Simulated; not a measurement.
# Cu2S4Rb2, a composed functional: a self-consistent calculation at fixed positions

Program: an electronic-structure code (development build), plane waves with its own PAW datasets. The cell is a known structure type with other elements put in, at an estimated volume. It was generated, and needn't be a real material.

## Input

Lengths are in Å, energies in eV and positions fractional. Keys for the starting density, mixing and convergence are left out.

```yaml
crystal:
  lattice:
    - [5.33308515, 0.0, 0.0]
    - [2.66654258, -6.70540596, 0.0]
    - [0.0, 0.0, -6.05829507]
  atoms:
    - { symbol: Cu, position: [0.0, 0.0, 0.75] }
    - { symbol: Cu, position: [0.0, 0.0, 0.25] }
    - { symbol: S, position: [0.104, 0.792, 0.0] }
    - { symbol: S, position: [0.896, 0.208, 0.5] }
    - { symbol: S, position: [0.896, 0.208, 0.0] }
    - { symbol: S, position: [0.104, 0.792, 0.5] }
    - { symbol: Rb, position: [0.308, 0.384, 0.75] }
    - { symbol: Rb, position: [0.692, 0.616, 0.25] }
kpoints:
  mp_grid: { grid: [4, 3, 3], shift: [0.0, 0.0, 0.0] }
magnetization:
  spin_polarized: false
scf:
  occupations: { method: tetrahedron }
  lower_state_search: "off"
hamiltonian:
  pseudopotentials: { kind: paw }
  xc: { exchange: rpbe, correlation: lyp }
total_charge: -2
basis:
  ecutwfc: 420
```

## Result

- Free energy: -23424.1687 eV per cell, -2928.0211 eV per atom (its zero depends on the PAW datasets)
- Valence electrons: 82
- k-points at the start of the run: 14
- Spin: not polarised

Electrons near each atom are the smooth valence density's integral over a sphere (radii in Å: Cu 1.40, S 1.32, Rb 1.40). The spheres may overlap, only waves up to 11 Å⁻¹ are summed, and the values aren't ionic charges.

| Atom | Electrons |
|---|---|
| Cu 1 | 19.91 |
| Cu 2 | 19.91 |
| S 3 | 5.83 |
| S 4 | 5.83 |
| S 5 | 5.83 |
| S 6 | 5.83 |
| Rb 7 | 7.56 |
| Rb 8 | 7.56 |

Long-wave Fourier components of the smooth valence density, as its integral over the cell times exp(-iG·r), in electrons:

| h k l | d, Å | Re | Im |
|---|---|---|---|
| 0 1 0 | 6.705 | 30.0 | 0.00 |
| 1 0 0 | 4.956 | 44.2 | 0.00 |
| 1 1 0 | 4.956 | 44.2 | 0.00 |
| 0 1 1 | 4.495 | 8.17 | 0.00 |
| 0 1 -1 | 4.495 | -8.17 | 0.00 |
| 1 0 1 | 3.836 | 10.1 | 0.00 |
| 1 0 -1 | 3.836 | -10.1 | 0.00 |
| 1 1 1 | 3.836 | -10.1 | 0.00 |
| 1 1 -1 | 3.836 | 10.1 | 0.00 |
| 1 2 0 | 3.426 | 34.1 | 0.00 |
| 1 -1 0 | 3.426 | 34.1 | 0.00 |
| 0 2 0 | 3.353 | 20.0 | 0.00 |
| 0 0 2 | 3.029 | -26.3 | 0.00 |
| 1 2 1 | 2.982 | 3.83 | 0.00 |

This state isn't known to be the ground state.
